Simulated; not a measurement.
# Ir4Cm2, r2SCAN: a self-consistent calculation at fixed positions

Program: an electronic-structure code (development build), plane waves with its own PAW datasets. The cell is strained, with displaced atoms. It was generated, and needn't be a real material.

## Input

Lengths are in Å, energies in eV and positions fractional. Keys for the starting density, mixing and convergence are left out.

```yaml
crystal:
  lattice:
    - [-0.017716, 3.776258, 3.896161]
    - [3.852382, 0.00123, 3.877215]
    - [3.849545, 3.754475, 0.004067]
  atoms:
    - { symbol: Ir, position: [0.652819, 0.633179, 0.609061] }
    - { symbol: Ir, position: [0.133998, 0.618157, 0.643998] }
    - { symbol: Ir, position: [0.613237, 0.612856, 0.135198] }
    - { symbol: Ir, position: [0.624406, 0.142009, 0.577243] }
    - { symbol: Cm, position: [0.040878, 0.003087, 0.978784] }
    - { symbol: Cm, position: [0.254445, 0.243615, 0.252968] }
kpoints:
  mp_grid: { grid: [4, 4, 4], shift: [0.0, 0.0, 0.5] }
magnetization:
  spin_polarized: false
scf:
  occupations: { method: fermi_dirac }
  lower_state_search: standard
hamiltonian:
  pseudopotentials: { kind: paw }
  xc: r2scan
basis:
  ecutwfc: 500
```

## Result

- Free energy: -80187.0210 eV per cell, -13364.5035 eV per atom (its zero depends on the PAW datasets)
- Energy extrapolated to zero smearing: -80186.8364 eV per cell
- Valence electrons: 104
- k-points at the start of the run: 32
- Spin: not polarised

Electrons near each atom are the smooth valence density's integral over a sphere (radii in Å: Ir 1.40, Cm 1.40). The spheres may overlap, only waves up to 11 Å⁻¹ are summed, and the values aren't ionic charges.

| Atom | Electrons |
|---|---|
| Ir 1 | 16.06 |
| Ir 2 | 16.06 |
| Ir 3 | 16.11 |
| Ir 4 | 16.14 |
| Cm 5 | 15.53 |
| Cm 6 | 15.54 |

Long-wave Fourier components of the smooth valence density, as its integral over the cell times exp(-iG·r), in electrons:

| h k l | d, Å | Re | Im |
|---|---|---|---|
| 1 0 0 | 4.451 | -5.82 | 2.41 |
| 1 1 1 | 4.424 | -2.80 | -9.75 |
| 0 1 0 | 4.422 | -6.65 | 3.69 |
| 0 0 1 | 4.417 | -8.56 | 3.62 |
| 1 1 0 | 3.885 | 0.04 | -3.06 |
| 0 1 1 | 3.860 | -2.91 | 0.92 |
| 1 0 1 | 3.765 | 4.61 | -0.50 |
| 1 0 -1 | 2.743 | 16.0 | -10.3 |
| 1 2 1 | 2.733 | 17.1 | 0.33 |
| 2 1 1 | 2.712 | 16.6 | 3.95 |
| 1 -1 0 | 2.702 | 16.7 | -3.81 |
| 0 1 -1 | 2.695 | 17.3 | 1.60 |
| 1 1 2 | 2.688 | 15.4 | 1.75 |
| 2 1 0 | 2.342 | 16.8 | 12.7 |

This state isn't known to be the ground state.
